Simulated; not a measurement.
# AuTb2Si4Al6, PBE: a self-consistent calculation at fixed positions

Program: an electronic-structure code (development build), plane waves with its own PAW datasets. The cell is strained, with displaced atoms. It was generated, and needn't be a real material.

## Input

Lengths are in Å, energies in eV and positions fractional. Keys for the starting density, mixing and convergence are left out.

```yaml
crystal:
  lattice:
    - [2.060298, 3.604626, 0.019643]
    - [-2.084009, 3.618315, 0.045437]
    - [-0.095783, -2.256603, 16.588378]
  atoms:
    - { symbol: Au, position: [0.987445, 0.002286, 0.004923] }
    - { symbol: Tb, position: [0.42189, 0.441048, 0.289104] }
    - { symbol: Tb, position: [0.5704, 0.549271, 0.701132] }
    - { symbol: Si, position: [0.196009, 0.10792, 0.404646] }
    - { symbol: Si, position: [0.861074, 0.885204, 0.60372] }
    - { symbol: Al, position: [0.683296, 0.659402, 0.045179] }
    - { symbol: Al, position: [0.365717, 0.277312, 0.949735] }
    - { symbol: Al, position: [0.882038, 0.843189, 0.447429] }
    - { symbol: Al, position: [0.187711, 0.164135, 0.550729] }
    - { symbol: Si, position: [0.732609, 0.76481, 0.190527] }
    - { symbol: Si, position: [0.255194, 0.289326, 0.798458] }
    - { symbol: Al, position: [0.065462, 0.075746, 0.140992] }
    - { symbol: Al, position: [0.977325, 0.915114, 0.853137] }
kpoints:
  mp_grid: { grid: [5, 5, 1], shift: [0.5, 0.0, 0.0] }
magnetization:
  spin_polarized: false
scf:
  occupations: { method: fermi_dirac }
  lower_state_search: "off"
hamiltonian:
  pseudopotentials: { kind: paw }
  xc: pbe
basis:
  ecutwfc: 420
```

## Result

- Free energy: -38798.5842 eV per cell, -2984.5065 eV per atom (its zero depends on the PAW datasets)
- Energy extrapolated to zero smearing: -38797.7219 eV per cell
- Valence electrons: 91
- k-points at the start of the run: 13
- Spin: not polarised

Electrons near each atom are the smooth valence density's integral over a sphere (radii in Å: Au 1.40, Tb 1.40, Si 1.40, Al 1.40). The spheres may overlap, only waves up to 11 Å⁻¹ are summed, and the values aren't ionic charges.

| Atom | Electrons |
|---|---|
| Au 1 | 18.49 |
| Tb 2 | 16.89 |
| Tb 3 | 16.96 |
| Si 4 | 3.54 |
| Si 5 | 3.49 |
| Al 6 | 2.55 |
| Al 7 | 2.42 |
| Al 8 | 2.22 |
| Al 9 | 2.22 |
| Si 10 | 3.58 |
| Si 11 | 3.52 |
| Al 12 | 2.49 |
| Al 13 | 2.22 |

Long-wave Fourier components of the smooth valence density, as its integral over the cell times exp(-iG·r), in electrons:

| h k l | d, Å | Re | Im |
|---|---|---|---|
| 0 0 1 | 16.607 | 8.39 | -0.51 |
| 0 0 2 | 8.303 | -8.54 | -3.30 |
| 0 0 3 | 5.536 | 33.5 | -0.12 |
| 0 0 4 | 4.152 | 24.1 | 0.18 |
| 0 1 0 | 3.600 | -7.08 | -0.97 |
| 1 1 -1 | 3.597 | -6.74 | 0.20 |
| 1 1 0 | 3.583 | 27.1 | 2.37 |
| 1 0 0 | 3.575 | -6.88 | -0.11 |
| 0 1 -1 | 3.557 | 23.5 | 0.73 |
| 1 0 -1 | 3.549 | 26.7 | 1.67 |
| 0 1 1 | 3.481 | 11.0 | -1.14 |
| 1 1 -2 | 3.451 | 8.39 | 1.21 |
| 1 0 1 | 3.443 | 7.97 | 1.29 |
| 1 1 1 | 3.415 | 22.5 | 1.66 |

This state isn't known to be the ground state.
